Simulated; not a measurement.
# TeIRb, PBE: a self-consistent calculation at fixed positions

Program: an electronic-structure code (development build), plane waves with its own PAW datasets. The cell is a known structure type with other elements put in, at an estimated volume. It was generated, and needn't be a real material.

## Input

Lengths are in Å, energies in eV and positions fractional. Keys for the starting density, mixing and convergence are left out.

```yaml
crystal:
  lattice:
    - [4.528173, 0.0, 0.0]
    - [-2.264086, 3.921516, 0.0]
    - [0.0, 0.0, 7.121505]
  atoms:
    - { symbol: Te, position: [0.6667, 0.3333, 0.4227] }
    - { symbol: I, position: [0.3333, 0.6667, 0.7214] }
    - { symbol: Rb, position: [0.0, 0.0, 0.0] }
kpoints:
  mp_grid: { grid: [5, 5, 3], shift: [0.0, 0.0, 0.0] }
magnetization:
  spin_polarized: false
scf:
  occupations: { method: fermi_dirac }
  lower_state_search: "off"
hamiltonian:
  pseudopotentials: { kind: paw }
  xc: pbe
basis:
  ecutwfc: 420
```

## Result

- Free energy: -17760.4698 eV per cell, -5920.1566 eV per atom (its zero depends on the PAW datasets)
- Energy extrapolated to zero smearing: -17760.3511 eV per cell
- Valence electrons: 42
- k-points at the start of the run: 24
- Spin: not polarised

Electrons near each atom are the smooth valence density's integral over a sphere (radii in Å: Te 1.40, I 1.40, Rb 1.40). The spheres may overlap, only waves up to 11 Å⁻¹ are summed, and the values aren't ionic charges.

| Atom | Electrons |
|---|---|
| Te 1 | 13.90 |
| I 2 | 15.11 |
| Rb 3 | 7.50 |

Long-wave Fourier components of the smooth valence density, as its integral over the cell times exp(-iG·r), in electrons:

| h k l | d, Å | Re | Im |
|---|---|---|---|
| 0 0 1 | 7.122 | -7.91 | 8.36 |
| 0 1 0 | 3.921 | -6.31 | 0.80 |
| 1 0 0 | 3.921 | -6.31 | -0.80 |
| 1 -1 0 | 3.921 | -6.32 | 0.80 |
| 0 0 2 | 3.561 | 0.09 | 4.89 |
| 0 1 1 | 3.435 | -3.38 | 3.15 |
| 0 1 -1 | 3.435 | 24.3 | 9.39 |
| 1 0 1 | 3.435 | 24.3 | -9.39 |
| 1 0 -1 | 3.435 | -3.38 | -3.15 |
| 1 -1 1 | 3.435 | -3.36 | 3.14 |
| 1 -1 -1 | 3.435 | 24.3 | 9.39 |
| 0 1 2 | 2.636 | 13.9 | -13.1 |
| 0 1 -2 | 2.636 | -3.21 | -9.43 |
| 1 0 2 | 2.636 | -3.21 | 9.43 |

This state isn't known to be the ground state.
